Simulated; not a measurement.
# Sn4Ce2Li2, r2SCAN: a self-consistent calculation at fixed positions

Program: an electronic-structure code (development build), plane waves with its own PAW datasets. The cell matches entry 1525059 of the Crystallography Open Database, at 1.019 times its volume per atom.

## Input

Lengths are in Å, energies in eV and positions fractional. Keys for the starting density, mixing and convergence are left out.

```yaml
crystal:
  lattice:
    - [4.47352, 0.0, 0.0]
    - [2.23676, -9.091965, 0.0]
    - [0.0, 0.0, -4.553027]
  atoms:
    - { symbol: Sn, position: [0.459, 0.082, 0.75] }
    - { symbol: Sn, position: [0.541, 0.918, 0.25] }
    - { symbol: Ce, position: [0.099, 0.802, 0.75] }
    - { symbol: Ce, position: [0.901, 0.198, 0.25] }
    - { symbol: Sn, position: [0.754, 0.492, 0.75] }
    - { symbol: Sn, position: [0.246, 0.508, 0.25] }
    - { symbol: Li, position: [0.316, 0.368, 0.75] }
    - { symbol: Li, position: [0.684, 0.632, 0.25] }
kpoints:
  mp_grid: { grid: [4, 2, 4], shift: [0.0, 0.0, 0.0] }
magnetization:
  spin_polarized: false
scf:
  occupations: { method: methfessel_paxton, width: 0.1424 }
  lower_state_search: standard
hamiltonian:
  pseudopotentials: { kind: paw }
  xc: r2scan
basis:
  ecutwfc: 500
```

## Result

- Free energy: -37748.0867 eV per cell, -4718.5108 eV per atom (its zero depends on the PAW datasets)
- Energy extrapolated to zero smearing: -37748.0911 eV per cell
- Valence electrons: 86
- k-points at the start of the run: 18
- Spin: not polarised

Electrons near each atom are the smooth valence density's integral over a sphere (radii in Å: Sn 1.40, Ce 1.40, Li 1.40). The spheres may overlap, only waves up to 11 Å⁻¹ are summed, and the values aren't ionic charges.

| Atom | Electrons |
|---|---|
| Sn 1 | 12.48 |
| Sn 2 | 12.48 |
| Ce 3 | 9.23 |
| Ce 4 | 9.23 |
| Sn 5 | 12.38 |
| Sn 6 | 12.38 |
| Li 7 | 3.21 |
| Li 8 | 3.21 |

Long-wave Fourier components of the smooth valence density, as its integral over the cell times exp(-iG·r), in electrons:

| h k l | d, Å | Re | Im |
|---|---|---|---|
| 0 1 0 | 9.092 | -0.32 | 0.00 |
| 0 2 0 | 4.546 | 20.1 | 0.00 |
| 1 0 0 | 4.344 | -9.90 | 0.00 |
| 1 1 0 | 4.344 | -9.90 | 0.00 |
| 0 1 1 | 4.071 | 1.55 | 0.00 |
| 0 1 -1 | 4.071 | -1.55 | 0.00 |
| 1 2 0 | 3.599 | -14.3 | 0.00 |
| 1 -1 0 | 3.599 | -14.3 | 0.00 |
| 0 2 1 | 3.217 | 3.20 | 0.00 |
| 0 2 -1 | 3.217 | -3.20 | 0.00 |
| 1 0 1 | 3.143 | -3.57 | 0.00 |
| 1 0 -1 | 3.143 | 3.57 | 0.00 |
| 1 1 1 | 3.143 | 3.57 | 0.00 |
| 1 1 -1 | 3.143 | -3.57 | 0.00 |

This state isn't known to be the ground state.
